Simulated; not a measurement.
# Ni2Cr4O8, PBEsol: a self-consistent calculation at fixed positions

Program: an electronic-structure code (development build), plane waves with its own PAW datasets. The cell is a known structure type with other elements put in, at an estimated volume. It was generated, and needn't be a real material.

## Input

Lengths are in Å, energies in eV and positions fractional. Keys for the starting density, mixing and convergence are left out.

```yaml
crystal:
  lattice:
    - [0.0, 4.13089929, 4.13089929]
    - [4.13089929, 0.0, 4.13089929]
    - [4.13089929, 4.13089929, 0.0]
  atoms:
    - { symbol: Ni, position: [0.125, 0.125, 0.125], spin: 2.0 }
    - { symbol: Ni, position: [0.875, 0.875, 0.875], spin: 2.0 }
    - { symbol: Cr, position: [0.5, 0.5, 0.5], spin: 3.0 }
    - { symbol: Cr, position: [0.0, 0.5, 0.5], spin: 3.0 }
    - { symbol: Cr, position: [0.5, 0.5, 0.0], spin: 3.0 }
    - { symbol: Cr, position: [0.5, 0.0, 0.5], spin: 3.0 }
    - { symbol: O, position: [0.2616, 0.2616, 0.2616] }
    - { symbol: O, position: [0.2848, 0.7384, 0.7384] }
    - { symbol: O, position: [0.2616, 0.2616, 0.7152] }
    - { symbol: O, position: [0.7384, 0.2848, 0.7384] }
    - { symbol: O, position: [0.7152, 0.2616, 0.2616] }
    - { symbol: O, position: [0.7384, 0.7384, 0.7384] }
    - { symbol: O, position: [0.2616, 0.7152, 0.2616] }
    - { symbol: O, position: [0.7384, 0.7384, 0.2848] }
kpoints:
  mp_grid: { grid: [4, 4, 4], shift: [0.0, 0.0, 0.0] }
magnetization:
  spin_polarized: true
scf:
  occupations: { method: fermi_dirac }
hamiltonian:
  pseudopotentials: { kind: paw }
  xc: pbesol
total_charge: 1
basis:
  ecutwfc: 420
```

## Result

- Free energy: -29507.9147 eV per cell, -2107.7082 eV per atom (its zero depends on the PAW datasets)
- Energy extrapolated to zero smearing: -29507.8098 eV per cell
- Valence electrons: 139
- k-points at the start of the run: 8
- Spin: collinear
- Total spin moment of the cell: about 7.0 μB

Electrons near each atom are the smooth valence density's integral over a sphere (radii in Å: Ni 1.38, Cr 1.40, O 0.95). The spheres may overlap, only waves up to 11 Å⁻¹ are summed, and the values aren't ionic charges. The spin moments are the program's own, from other spheres that don't overlap.

| Atom | Electrons | Spin moment, μB |
|---|---|---|
| Ni 1 | 17.72 | -1.36 |
| Ni 2 | 17.72 | -1.36 |
| Cr 3 | 14.19 | 2.17 |
| Cr 4 | 14.19 | 2.17 |
| Cr 5 | 14.19 | 2.17 |
| Cr 6 | 14.19 | 2.17 |
| O 7 | 5.70 | -0.08 |
| O 8 | 5.70 | -0.08 |
| O 9 | 5.70 | -0.08 |
| O 10 | 5.70 | -0.08 |
| O 11 | 5.70 | -0.08 |
| O 12 | 5.70 | -0.08 |
| O 13 | 5.70 | -0.08 |
| O 14 | 5.70 | -0.08 |

Long-wave Fourier components of the smooth valence density, as its integral over the cell times exp(-iG·r), in electrons:

| h k l | d, Å | Re | Im |
|---|---|---|---|
| 0 0 1 | 4.770 | -5.47 | 0.00 |
| 0 1 0 | 4.770 | -5.47 | 0.00 |
| 1 0 0 | 4.770 | -5.47 | 0.00 |
| 1 1 1 | 4.770 | 5.47 | 0.00 |
| 0 1 -1 | 2.921 | 27.3 | 0.00 |
| 1 0 -1 | 2.921 | 27.3 | 0.00 |
| 1 1 2 | 2.921 | -27.3 | 0.00 |
| 1 2 1 | 2.921 | -27.3 | 0.00 |
| 1 -1 0 | 2.921 | 27.3 | 0.00 |
| 2 1 1 | 2.921 | -27.3 | 0.00 |
| 0 1 2 | 2.491 | -32.3 | 0.00 |
| 0 2 1 | 2.491 | -32.3 | 0.00 |
| 1 0 2 | 2.491 | -32.3 | 0.00 |
| 1 1 -1 | 2.491 | 32.3 | 0.00 |

This state isn't known to be the ground state.
